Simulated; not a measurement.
# MnNi, PBE: a self-consistent calculation at fixed positions

Program: an electronic-structure code (development build), plane waves with its own PAW datasets. The cell is a known structure type with other elements put in, at an estimated volume. It was generated, and needn't be a real material.

## Input

Lengths are in Å, energies in eV and positions fractional. Keys for the starting density, mixing and convergence are left out.

```yaml
crystal:
  lattice:
    - [3.70930309, 1.85465155, 1.85465155]
    - [1.85465155, 3.70930309, 1.85465155]
    - [1.85465155, 1.85465155, 3.70930309]
  atoms:
    - { symbol: Mn, position: [0.0, 0.0, 0.0], spin: 2.72, spin_axis: [0.05085, 0.99845, -0.02257] }
    - { symbol: Ni, position: [0.5, 0.5, 0.5], spin: 1.21, spin_axis: [0.23556, -0.80683, -0.54179] }
kpoints:
  mp_grid: { grid: [8, 8, 8], shift: [0.5, 0.5, 0.5] }
magnetization:
  noncollinear: true
  spin_orbit: false
scf:
  occupations: { method: gaussian, width: 0.0354 }
hamiltonian:
  pseudopotentials: { kind: paw }
  xc: pbe
basis:
  ecutwfc: 420
```

## Result

The moments were held by a constraint that the input above leaves out: spin_locking {"lock_directions": true}.

- Free energy: -9738.0805 eV per cell, -4869.0402 eV per atom (its zero depends on the PAW datasets)
- Energy extrapolated to zero smearing: -9738.0789 eV per cell
- Valence electrons: 33
- k-points at the start of the run: 60
- Spin: spinor wavefunctions
- Total spin moment of the cell: about (0.1, 2.4, -0.1) μB

Electrons near each atom are the smooth valence density's integral over a sphere (radii in Å: Mn 1.40, Ni 1.38). The spheres may overlap, only waves up to 11 Å⁻¹ are summed, and the values aren't ionic charges. The spin moments are the program's own, under a smooth weight round each atom that overlaps its neighbours', so an atom can show some of a neighbour's spin and they needn't add up to the total.

| Atom | Electrons | Spin moment (x, y, z), μB |
|---|---|---|
| Mn 1 | 14.59 | 0.11, 2.22, -0.05 |
| Ni 2 | 17.63 | 0.00, 0.04, 0.00 |

Long-wave Fourier components of the smooth valence density, as the integral over the cell of the density times exp(-iG·r), in electrons:

| h k l | d, Å | Re | Im |
|---|---|---|---|
| 1 1 1 | 4.283 | -3.19 | 0.00 |
| 1 0 0 | 2.237 | -3.11 | 0.00 |
| 0 0 1 | 2.237 | -3.11 | 0.00 |
| 0 1 0 | 2.237 | -3.11 | 0.00 |
| 2 2 2 | 2.142 | 19.0 | 0.00 |
| 0 1 1 | 2.142 | 19.0 | 0.00 |
| 1 0 1 | 2.142 | 19.0 | 0.00 |
| 1 1 0 | 2.142 | 19.0 | 0.00 |
| 2 1 1 | 1.855 | 16.7 | 0.00 |
| 1 1 2 | 1.855 | 16.7 | 0.00 |
| 1 2 1 | 1.855 | 16.7 | 0.00 |
| 2 1 2 | 1.702 | -2.76 | 0.00 |
| 2 2 1 | 1.702 | -2.76 | 0.00 |
| 1 2 2 | 1.702 | -2.76 | 0.00 |
